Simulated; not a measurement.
# Cd2Rb2F8Pb, r2SCAN: a self-consistent calculation at fixed positions

Program: an electronic-structure code (development build), plane waves with its own PAW datasets. The cell is a known structure type with other elements put in, then strained and with its atoms displaced. It was generated, and needn't be a real material.

## Input

Lengths are in Å, energies in eV and positions fractional. Keys for the starting density, mixing and convergence are left out.

```yaml
crystal:
  lattice:
    - [5.947838, -0.006788, 0.000763]
    - [-2.979797, 5.145093, -0.000634]
    - [-2.974922, 1.716925, 7.447832]
  atoms:
    - { symbol: Cd, position: [0.41119, 0.588459, 0.210284] }
    - { symbol: Cd, position: [0.589416, 0.391172, 0.767575] }
    - { symbol: Rb, position: [0.210389, 0.794306, 0.624807] }
    - { symbol: Rb, position: [0.818947, 0.203601, 0.389558] }
    - { symbol: F, position: [0.330784, 0.655791, 0.993991] }
    - { symbol: F, position: [0.666662, 0.328345, 0.00899] }
    - { symbol: Pb, position: [0.991074, 0.99669, 0.002224] }
    - { symbol: F, position: [0.261713, 0.719537, 0.292953] }
    - { symbol: F, position: [0.274324, 0.252057, 0.294097] }
    - { symbol: F, position: [0.735717, 0.70627, 0.297269] }
    - { symbol: F, position: [0.721506, 0.256275, 0.717962] }
    - { symbol: F, position: [0.264498, 0.282078, 0.713457] }
    - { symbol: F, position: [0.725992, 0.734667, 0.708804] }
kpoints:
  mp_grid: { grid: [4, 4, 3], shift: [0.0, 0.0, 0.5] }
magnetization:
  spin_polarized: false
scf:
  occupations: { method: cold, width: 0.0613 }
  lower_state_search: "off"
hamiltonian:
  pseudopotentials: { kind: paw }
  xc: r2scan
basis:
  ecutwfc: 500
```

## Result

- Free energy: -41479.3433 eV per cell, -3190.7187 eV per atom (its zero depends on the PAW datasets)
- Energy extrapolated to zero smearing: -41479.3433 eV per cell
- Valence electrons: 128
- k-points at the start of the run: 26
- Spin: not polarised

Electrons near each atom are the smooth valence density's integral over a sphere (radii in Å: Cd 1.40, Rb 1.40, F 0.96, Pb 1.40). The spheres may overlap, only waves up to 11 Å⁻¹ are summed, and the values aren't ionic charges.

| Atom | Electrons |
|---|---|
| Cd 1 | 22.31 |
| Cd 2 | 22.52 |
| Rb 3 | 7.46 |
| Rb 4 | 7.45 |
| F 5 | 7.08 |
| F 6 | 6.84 |
| Pb 7 | 11.56 |
| F 8 | 6.82 |
| F 9 | 6.94 |
| F 10 | 7.01 |
| F 11 | 7.13 |
| F 12 | 7.04 |
| F 13 | 6.92 |

Long-wave Fourier components of the smooth valence density, as its integral over the cell times exp(-iG·r), in electrons:

| h k l | d, Å | Re | Im |
|---|---|---|---|
| 0 0 1 | 7.448 | 10.6 | 0.88 |
| 1 -1 -1 | 5.022 | -24.7 | 4.41 |
| 1 0 0 | 5.013 | -25.1 | 0.10 |
| 0 1 0 | 5.011 | -25.4 | -2.08 |
| 1 -1 0 | 4.680 | 19.4 | 0.06 |
| 1 0 -1 | 4.672 | 18.0 | 1.06 |
| 0 1 1 | 4.671 | 19.7 | 2.22 |
| 1 -1 -2 | 3.787 | -21.6 | 5.35 |
| 1 0 1 | 3.784 | -23.7 | -2.06 |
| 0 1 -1 | 3.783 | -24.4 | -1.13 |
| 0 0 2 | 3.724 | -38.1 | -2.84 |
| 1 -1 1 | 3.377 | 36.0 | -0.51 |
| 1 0 -2 | 3.373 | 37.0 | -3.59 |
| 0 1 2 | 3.373 | 36.9 | 4.77 |

This state isn't known to be the ground state.
